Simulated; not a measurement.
# Ga4Tb2, PBE +U: a self-consistent calculation at fixed positions

Program: an electronic-structure code (development build), plane waves with its own PAW datasets. The cell is a known structure type with other elements put in, at an estimated volume. It was generated, and needn't be a real material.

## Input

Lengths are in Å, energies in eV and positions fractional. Keys for the starting density, mixing and convergence are left out.

```yaml
crystal:
  lattice:
    - [2.10049688, 3.6381672, 4.37019443]
    - [-2.10049688, 3.6381672, 0.0]
    - [2.10049688, 3.6381672, -4.37019443]
  atoms:
    - { symbol: Ga, position: [0.41665, 0.3334, 0.91665] }
    - { symbol: Ga, position: [0.91665, 0.3334, 0.41665] }
    - { symbol: Ga, position: [0.0833, 0.6667, 0.5833] }
    - { symbol: Ga, position: [0.5833, 0.6667, 0.0833] }
    - { symbol: Tb, position: [0.0, 0.0, 0.0], spin: 6.0 }
    - { symbol: Tb, position: [0.5, 0.0, 0.5], spin: -6.0 }
kpoints:
  mp_grid: { grid: [3, 5, 3], shift: [0.0, 0.0, 0.0] }
magnetization:
  spin_polarized: true
scf:
  occupations: { method: tetrahedron }
hamiltonian:
  pseudopotentials: { kind: paw }
  xc: pbe
  hubbard:
    projectors: all-electron-ortho-atomic
    sites: [{ species: Tb, l: f, u_eff: 5.41 }]
basis:
  ecutwfc: 420
```

## Result

- Free energy: -35022.5158 eV per cell, -5837.0860 eV per atom (its zero depends on the PAW datasets)
- Valence electrons: 90
- k-points at the start of the run: 16
- Spin: collinear
- Total spin moment of the cell: about 0.0 μB

Electrons near each atom are the smooth valence density's integral over a sphere (radii in Å: Ga 1.40, Tb 1.40). The spheres may overlap, only waves up to 11 Å⁻¹ are summed, and the values aren't ionic charges. The spin moments are the program's own, from other spheres that don't overlap.

| Atom | Electrons | Spin moment, μB |
|---|---|---|
| Ga 1 | 12.28 | 0.00 |
| Ga 2 | 12.28 | 0.00 |
| Ga 3 | 12.28 | 0.00 |
| Ga 4 | 12.28 | 0.00 |
| Tb 5 | 16.57 | 6.14 |
| Tb 6 | 16.57 | -6.14 |

Long-wave Fourier components of the smooth valence density, as its integral over the cell times exp(-iG·r), in electrons:

| h k l | d, Å | Re | Im |
|---|---|---|---|
| 1 0 -1 | 4.370 | -14.1 | 0.00 |
| 0 1 0 | 3.638 | 5.95 | 0.01 |
| 1 0 1 | 3.638 | 5.98 | -0.01 |
| 1 1 1 | 3.638 | 5.97 | 0.00 |
| 0 0 2 | 2.796 | 39.0 | 0.01 |
| 1 1 -1 | 2.796 | 39.0 | -0.01 |
| 1 -1 -1 | 2.796 | 39.0 | 0.01 |
| 2 0 0 | 2.796 | 39.0 | 0.01 |
| 0 1 2 | 2.796 | 39.0 | 0.00 |
| 2 1 0 | 2.796 | 39.0 | 0.00 |
| 2 0 -2 | 2.185 | 46.4 | 0.00 |
| 1 -1 1 | 2.100 | 44.8 | 0.02 |
| 1 2 1 | 2.100 | 44.7 | -0.01 |
| 2 1 2 | 2.100 | 44.8 | 0.01 |

This state isn't known to be the ground state. An open f shell has many self-consistent states, and a run often ends in a higher one.
